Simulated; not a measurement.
# O6Ba2B2Ca, a composed functional: a self-consistent calculation at fixed positions

Program: an electronic-structure code (development build), plane waves with its own PAW datasets. The cell is strained, with displaced atoms. It was generated, and needn't be a real material.

## Input

Lengths are in Å, energies in eV and positions fractional. Keys for the starting density, mixing and convergence are left out.

```yaml
crystal:
  lattice:
    - [0.002139, 5.47022, 0.004286]
    - [4.938552, -2.733213, 0.030423]
    - [-1.640331, 2.729933, -5.991818]
  atoms:
    - { symbol: O, position: [0.275881, 0.407414, 0.8539] }
    - { symbol: O, position: [0.727876, 0.633645, 0.167887] }
    - { symbol: Ba, position: [0.21057, 0.760251, 0.335949] }
    - { symbol: Ba, position: [0.794201, 0.257067, 0.678062] }
    - { symbol: O, position: [0.276574, 0.770011, 0.732021] }
    - { symbol: O, position: [0.240418, 0.239888, 0.281836] }
    - { symbol: O, position: [0.70138, 0.244941, 0.28632] }
    - { symbol: O, position: [0.742413, 0.760381, 0.718647] }
    - { symbol: B, position: [0.421731, 0.62061, 0.751872] }
    - { symbol: B, position: [0.559928, 0.367971, 0.258005] }
    - { symbol: Ca, position: [0.965711, 0.974413, 0.006821] }
kpoints:
  mp_grid: { grid: [4, 4, 3], shift: [0.0, 0.0, 0.0] }
magnetization:
  spin_polarized: false
scf:
  occupations: { method: fermi_dirac }
  lower_state_search: "off"
hamiltonian:
  pseudopotentials: { kind: paw }
  xc: { exchange: r2scan, correlation: pbe }
basis:
  ecutwfc: 500
```

## Result

- Free energy: -17491.5970 eV per cell, -1590.1452 eV per atom (its zero depends on the PAW datasets)
- Energy extrapolated to zero smearing: -17491.5970 eV per cell
- Valence electrons: 72
- k-points at the start of the run: 26
- Spin: not polarised

Electrons near each atom are the smooth valence density's integral over a sphere (radii in Å: O 0.95, Ba 1.40, B 1.15, Ca 1.40). The spheres may overlap, only waves up to 11 Å⁻¹ are summed, and the values aren't ionic charges.

| Atom | Electrons |
|---|---|
| O 1 | 5.86 |
| O 2 | 5.76 |
| Ba 3 | 7.35 |
| Ba 4 | 7.35 |
| O 5 | 5.82 |
| O 6 | 5.79 |
| O 7 | 5.91 |
| O 8 | 5.82 |
| B 9 | 4.57 |
| B 10 | 4.33 |
| Ca 11 | 8.61 |

Long-wave Fourier components of the smooth valence density, as the integral over the cell of the density times exp(-iG·r), in electrons:

| h k l | d, Å | Re | Im |
|---|---|---|---|
| 0 0 1 | 5.983 | 3.38 | -0.35 |
| 0 1 0 | 4.756 | -1.96 | 2.22 |
| 1 0 0 | 4.630 | 2.91 | 1.17 |
| 1 -1 1 | 4.624 | 2.59 | -0.14 |
| 0 1 -1 | 4.338 | 10.1 | 2.48 |
| 1 -1 0 | 4.219 | 5.96 | 0.30 |
| 1 0 1 | 4.217 | 5.91 | 0.80 |
| 0 1 1 | 3.312 | -6.90 | 0.78 |
| 1 0 -1 | 3.281 | 2.56 | 0.53 |
| 1 -1 2 | 3.275 | 3.48 | -0.72 |
| 0 0 2 | 2.991 | -21.1 | 1.53 |
| 0 1 -2 | 2.912 | 1.69 | 1.40 |
| 1 -1 -1 | 2.869 | 21.8 | 3.00 |
| 1 0 2 | 2.866 | 22.5 | -0.82 |

This state isn't known to be the ground state.
